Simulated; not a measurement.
# O6Al2Eu2, PBE: a self-consistent calculation at fixed positions

Program: an electronic-structure code (development build), plane waves with its own PAW datasets. The cell is a known structure type with other elements put in, at an estimated volume. It was generated, and needn't be a real material.

## Input

Lengths are in Å, energies in eV and positions fractional. Keys for the starting density, mixing and convergence are left out.

```yaml
crystal:
  lattice:
    - [3.89478355, 0.0, 0.0]
    - [0.0, 7.7895671, 0.0]
    - [0.0, 0.0, 3.89478355]
  atoms:
    - { symbol: O, position: [0.5, 0.0, 0.0] }
    - { symbol: O, position: [0.5, 0.5, 0.0] }
    - { symbol: O, position: [0.0, 0.25, 0.0] }
    - { symbol: O, position: [0.0, 0.75, 0.0] }
    - { symbol: O, position: [0.0, 0.0, 0.5] }
    - { symbol: O, position: [0.0, 0.5, 0.5] }
    - { symbol: Al, position: [0.0, 0.0, 0.0] }
    - { symbol: Al, position: [0.0, 0.5, 0.0] }
    - { symbol: Eu, position: [0.5, 0.25, 0.5] }
    - { symbol: Eu, position: [0.5, 0.75, 0.5] }
kpoints:
  mp_grid: { grid: [5, 3, 5], shift: [0.5, 0.0, 0.5] }
magnetization:
  spin_polarized: true
scf:
  occupations: { method: fermi_dirac }
hamiltonian:
  pseudopotentials: { kind: paw }
  xc: pbe
basis:
  ecutwfc: 420
```

## Result

- Free energy: -22026.6671 eV per cell, -2202.6667 eV per atom (its zero depends on the PAW datasets)
- Energy extrapolated to zero smearing: -22026.5249 eV per cell
- Valence electrons: 76
- k-points at the start of the run: 12
- Spin: collinear
- Total spin moment of the cell: about 12.0 μB

Electrons near each atom are the smooth valence density's integral over a sphere (radii in Å: O 0.95, Al 1.40, Eu 1.40). The spheres may overlap, only waves up to 11 Å⁻¹ are summed, and the values aren't ionic charges. The spin moments are the program's own, from other spheres that don't overlap.

| Atom | Electrons | Spin moment, μB |
|---|---|---|
| O 1 | 5.70 | -0.12 |
| O 2 | 5.70 | -0.12 |
| O 3 | 5.70 | -0.12 |
| O 4 | 5.70 | -0.12 |
| O 5 | 5.70 | -0.12 |
| O 6 | 5.70 | -0.12 |
| Al 7 | 3.44 | 0.00 |
| Al 8 | 3.44 | 0.00 |
| Eu 9 | 14.55 | 6.30 |
| Eu 10 | 14.55 | 6.30 |

Long-wave Fourier components of the smooth valence density, as the integral over the cell of the density times exp(-iG·r), in electrons:

| h k l | d, Å | Re | Im |
|---|---|---|---|
| 0 0 1 | 3.895 | -10.9 | 0.00 |
| 0 2 0 | 3.895 | -10.9 | 0.00 |
| 1 0 0 | 3.895 | -10.9 | 0.00 |
| 0 2 1 | 2.754 | 9.76 | 0.00 |
| 0 2 -1 | 2.754 | 9.76 | 0.00 |
| 1 0 1 | 2.754 | 9.76 | 0.00 |
| 1 0 -1 | 2.754 | 9.76 | 0.00 |
| 1 2 0 | 2.754 | 9.76 | 0.00 |
| 1 -2 0 | 2.754 | 9.76 | 0.00 |
| 1 2 1 | 2.249 | -35.2 | 0.00 |
| 1 2 -1 | 2.249 | -35.2 | 0.00 |
| 1 -2 1 | 2.249 | -35.2 | 0.00 |
| 1 -2 -1 | 2.249 | -35.2 | 0.00 |
| 0 0 2 | 1.947 | 28.5 | 0.00 |

This state isn't known to be the ground state.
